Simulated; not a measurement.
# NbSn3, HSE06 with spin-orbit coupling: a self-consistent calculation at fixed positions

Program: an electronic-structure code (development build), plane waves with its own PAW datasets. The cell is a known structure type with other elements put in, at an estimated volume. It was generated, and needn't be a real material.

## Input

Lengths are in Å, energies in eV and positions fractional. Keys for the starting density, mixing and convergence are left out.

```yaml
crystal:
  lattice:
    - [4.537545, 0.0, 0.0]
    - [0.0, 4.537545, 0.0]
    - [0.0, 0.0, 4.537545]
  atoms:
    - { symbol: Nb, position: [0.0, 0.0, 0.0] }
    - { symbol: Sn, position: [0.0, 0.5, 0.5] }
    - { symbol: Sn, position: [0.5, 0.0, 0.5] }
    - { symbol: Sn, position: [0.5, 0.5, 0.0] }
kpoints:
  mp_grid: { grid: [2, 2, 2], shift: [0, 0, 0] }
magnetization:
  noncollinear: true
  spin_orbit: true
scf:
  occupations: { method: methfessel_paxton, width: 0.152 }
hamiltonian:
  pseudopotentials: { kind: paw_fr }
  xc: hse06
basis:
  ecutwfc: 420
```

## Result

The hybrid ran on the mesh above. Its free energy and density were then corrected to a 4×4×4 mesh, by adding the change that a PBE run showed between the two meshes.

- Free energy: -22630.6506 eV per cell, -5657.6627 eV per atom (its zero depends on the PAW datasets)
- Valence electrons: 55
- k-points at the start of the run: 4
- Spin: spinor wavefunctions, with every site's spin moment under 0.01 μB

Electrons near each atom are the smooth valence density's integral over a sphere (radii in Å: Nb 1.40, Sn 1.40). The spheres may overlap, only waves up to 11 Å⁻¹ are summed, and the values aren't ionic charges.

| Atom | Electrons |
|---|---|
| Nb 1 | 11.05 |
| Sn 2 | 12.24 |
| Sn 3 | 12.24 |
| Sn 4 | 12.24 |

Long-wave Fourier components of the smooth valence density, as its integral over the cell times exp(-iG·r), in electrons:

| h k l | d, Å | Re | Im |
|---|---|---|---|
| 0 0 1 | 4.537 | -1.17 | 0.00 |
| 0 1 0 | 4.537 | -1.17 | 0.00 |
| 1 0 0 | 4.537 | -1.17 | 0.00 |
| 0 1 1 | 3.208 | -1.47 | 0.00 |
| 0 1 -1 | 3.208 | -1.47 | 0.00 |
| 1 0 1 | 3.208 | -1.47 | 0.00 |
| 1 0 -1 | 3.208 | -1.47 | 0.00 |
| 1 1 0 | 3.208 | -1.47 | 0.00 |
| 1 -1 0 | 3.208 | -1.47 | 0.00 |
| 1 1 1 | 2.620 | 27.1 | 0.00 |
| 1 1 -1 | 2.620 | 27.1 | 0.00 |
| 1 -1 1 | 2.620 | 27.1 | 0.00 |
| 1 -1 -1 | 2.620 | 27.1 | 0.00 |
| 0 0 2 | 2.269 | 22.9 | 0.00 |

This state isn't known to be the ground state.
